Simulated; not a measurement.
# Cd3Ce3Mg3, RPBE: a self-consistent calculation at fixed positions

Program: an electronic-structure code (development build), plane waves with its own PAW datasets. The cell is a known structure type with other elements put in, then strained and with its atoms displaced. It was generated, and needn't be a real material.

## Input

Lengths are in Å, energies in eV and positions fractional. Keys for the starting density, mixing and convergence are left out.

```yaml
crystal:
  lattice:
    - [7.825267, 0.048114, -0.063993]
    - [-3.870965, 6.761052, 0.020555]
    - [-0.035074, -0.007241, 4.284553]
  atoms:
    - { symbol: Cd, position: [0.989147, 0.998023, 0.977441] }
    - { symbol: Ce, position: [0.419919, 0.000108, 0.989289] }
    - { symbol: Ce, position: [0.584654, 0.587323, 0.994915] }
    - { symbol: Ce, position: [0.999605, 0.423133, 0.003175] }
    - { symbol: Mg, position: [0.757763, 0.984795, 0.506377] }
    - { symbol: Mg, position: [0.237221, 0.235997, 0.500997] }
    - { symbol: Mg, position: [0.004745, 0.766566, 0.49741] }
    - { symbol: Cd, position: [0.651867, 0.335879, 0.46968] }
    - { symbol: Cd, position: [0.338554, 0.670787, 0.491052] }
kpoints:
  mp_grid: { grid: [3, 3, 4], shift: [0.0, 0.5, 0.0] }
magnetization:
  spin_polarized: false
scf:
  occupations: { method: fermi_dirac }
  lower_state_search: "off"
hamiltonian:
  pseudopotentials: { kind: paw }
  xc: rpbe
basis:
  ecutwfc: 420
```

## Result

- Free energy: -50324.7726 eV per cell, -5591.6414 eV per atom (its zero depends on the PAW datasets)
- Energy extrapolated to zero smearing: -50324.3375 eV per cell
- Valence electrons: 126
- k-points at the start of the run: 19
- Spin: not polarised

Electrons near each atom are the smooth valence density's integral over a sphere (radii in Å: Cd 1.40, Ce 1.40, Mg 1.40). The spheres may overlap, only waves up to 11 Å⁻¹ are summed, and the values aren't ionic charges.

| Atom | Electrons |
|---|---|
| Cd 1 | 18.94 |
| Ce 2 | 9.30 |
| Ce 3 | 9.32 |
| Ce 4 | 9.29 |
| Mg 5 | 9.01 |
| Mg 6 | 8.97 |
| Mg 7 | 8.98 |
| Cd 8 | 18.93 |
| Cd 9 | 18.94 |

Long-wave Fourier components of the smooth valence density, as its integral over the cell times exp(-iG·r), in electrons:

| h k l | d, Å | Re | Im |
|---|---|---|---|
| 1 0 0 | 6.814 | 1.11 | 0.66 |
| 0 1 0 | 6.785 | 3.81 | 2.03 |
| 1 -1 0 | 6.742 | 5.58 | 0.00 |
| 0 0 1 | 4.284 | -19.0 | -0.89 |
| 1 1 0 | 3.937 | 31.3 | 3.94 |
| 2 -1 0 | 3.912 | 31.6 | 1.96 |
| 1 -2 0 | 3.895 | 34.1 | 5.06 |
| 1 0 -1 | 3.653 | 17.1 | -1.39 |
| 1 -1 -1 | 3.636 | 16.6 | -2.34 |
| 0 1 -1 | 3.628 | 17.9 | -5.40 |
| 0 1 1 | 3.617 | 14.4 | 3.94 |
| 1 0 1 | 3.601 | 19.6 | 5.58 |
| 1 -1 1 | 3.596 | 12.1 | 5.13 |
| 2 0 0 | 3.407 | 6.86 | 0.25 |

This state isn't known to be the ground state.
